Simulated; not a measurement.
# O2, a composed functional: a self-consistent calculation at fixed positions

Program: an electronic-structure code (development build), plane waves with its own PAW datasets. The system is an isolated atom, molecule or cluster in a periodic box.

## Input

Lengths are in Å, energies in eV and positions fractional. Keys for the starting density, mixing and convergence are left out.

```yaml
crystal:
  lattice:
    - [11.07629, 0.0, 0.0]
    - [0.0, 12.210338, 0.0]
    - [0.0, 0.0, 11.587227]
  atoms:
    - { symbol: O, position: [0.998964, 0.654435, 0.709508] }
    - { symbol: O, position: [0.940188, 0.673325, 0.794031] }
kpoints:
  mp_grid: { grid: [1, 1, 1], shift: [0.0, 0.0, 0.0] }
magnetization:
  spin_polarized: false
scf:
  occupations: { method: fermi_dirac, width: 0.0236 }
  lower_state_search: "off"
hamiltonian:
  pseudopotentials: { kind: paw }
  xc:
    exchange: { pbe: { weight: 1.0, kappa: 1.151, mu: 0.1302 } }
    correlation: pbesol
basis:
  ecutwfc: 420
```

## Result

- Free energy: -1117.7641 eV per cell, -558.8820 eV per atom (its zero depends on the PAW datasets)
- Energy extrapolated to zero smearing: -1117.7313 eV per cell
- Valence electrons: 12
- k-points at the start of the run: 1
- Spin: not polarised

Electrons near each atom are the smooth valence density's integral over a sphere (radii in Å: O 0.95). The spheres may overlap, only waves up to 11 Å⁻¹ are summed, and the values aren't ionic charges.

| Atom | Electrons |
|---|---|
| O 1 | 5.92 |
| O 2 | 5.92 |

Long-wave Fourier components of the smooth valence density, as its integral over the cell times exp(-iG·r), in electrons:

| h k l | d, Å | Re | Im |
|---|---|---|---|
| 0 1 0 | 12.210 | -6.03 | 10.0 |
| 0 0 1 | 11.587 | 0.12 | 11.3 |
| 1 0 0 | 11.076 | 11.3 | 2.18 |
| 0 1 1 | 8.405 | -9.34 | -5.47 |
| 0 1 -1 | 8.405 | 9.53 | 5.87 |
| 1 1 0 | 8.204 | -7.56 | 8.42 |
| 1 -1 0 | 8.204 | -3.79 | -10.4 |
| 1 0 1 | 8.007 | -2.03 | 11.2 |
| 1 0 -1 | 8.007 | 2.05 | -10.0 |
| 1 1 1 | 6.696 | -8.27 | -7.27 |
| 1 1 -1 | 6.696 | 7.56 | 6.95 |
| 1 -1 1 | 6.696 | 10.4 | -3.93 |
| 1 -1 -1 | 6.696 | -9.12 | 3.22 |
| 0 2 0 | 6.105 | -5.11 | -9.61 |

This state isn't known to be the ground state.
